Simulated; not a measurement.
# Al3Er2Si2, a composed functional: a self-consistent calculation at fixed positions

Program: an electronic-structure code (development build), plane waves with its own PAW datasets. The cell matches entry 1535325 of the Crystallography Open Database, at 1.033 times its volume per atom.

## Input

Lengths are in Å, energies in eV and positions fractional. Keys for the starting density, mixing and convergence are left out.

```yaml
crystal:
  lattice:
    - [5.07742421, 2.02266932, 0.0]
    - [5.07742421, -2.02266932, 0.0]
    - [1.22459123, 0.0, -6.50088033]
  atoms:
    - { symbol: Al, position: [0.3052, 0.3052, 0.8659] }
    - { symbol: Al, position: [0.6948, 0.6948, 0.1341] }
    - { symbol: Er, position: [0.61937, 0.61937, 0.67742] }
    - { symbol: Er, position: [0.38063, 0.38063, 0.32258] }
    - { symbol: Si, position: [0.0936, 0.0936, 0.3617] }
    - { symbol: Si, position: [0.9064, 0.9064, 0.6383] }
    - { symbol: Al, position: [0.0, 0.0, 0.0] }
kpoints:
  mp_grid: { grid: [5, 5, 3], shift: [0.0, 0.0, 0.5] }
magnetization:
  spin_polarized: false
scf:
  occupations: { method: fermi_dirac }
  lower_state_search: standard
hamiltonian:
  pseudopotentials: { kind: paw }
  xc: { exchange: r2scan, correlation: pbesol }
basis:
  ecutwfc: 500
```

## Result

- Free energy: -27129.2715 eV per cell, -3875.6102 eV per atom (its zero depends on the PAW datasets)
- Energy extrapolated to zero smearing: -27128.8941 eV per cell
- Valence electrons: 61
- k-points at the start of the run: 24
- Spin: not polarised

Electrons near each atom are the smooth valence density's integral over a sphere (radii in Å: Al 1.40, Er 1.40, Si 1.40). The spheres may overlap, only waves up to 11 Å⁻¹ are summed, and the values aren't ionic charges.

| Atom | Electrons |
|---|---|
| Al 1 | 2.08 |
| Al 2 | 2.08 |
| Er 3 | 20.06 |
| Er 4 | 20.06 |
| Si 5 | 3.56 |
| Si 6 | 3.56 |
| Al 7 | 2.02 |

Long-wave Fourier components of the smooth valence density, as its integral over the cell times exp(-iG·r), in electrons:

| h k l | d, Å | Re | Im |
|---|---|---|---|
| 0 0 1 | 6.501 | -16.4 | 0.00 |
| 1 1 0 | 4.990 | 3.67 | 0.00 |
| 1 1 1 | 4.368 | 24.9 | 0.00 |
| 0 1 0 | 3.749 | -20.7 | 0.00 |
| 1 0 0 | 3.749 | -20.7 | 0.00 |
| 1 1 -1 | 3.646 | -27.7 | 0.00 |
| 0 1 1 | 3.350 | -10.4 | 0.00 |
| 1 0 1 | 3.350 | -10.4 | 0.00 |
| 0 0 2 | 3.250 | -18.6 | 0.00 |
| 0 1 -1 | 3.154 | 27.1 | 0.00 |
| 1 0 -1 | 3.154 | 27.1 | 0.00 |
| 1 1 2 | 2.988 | -22.2 | 0.00 |
| 1 2 0 | 2.569 | 16.4 | 0.00 |
| 2 1 0 | 2.569 | 16.4 | 0.00 |

This state isn't known to be the ground state.
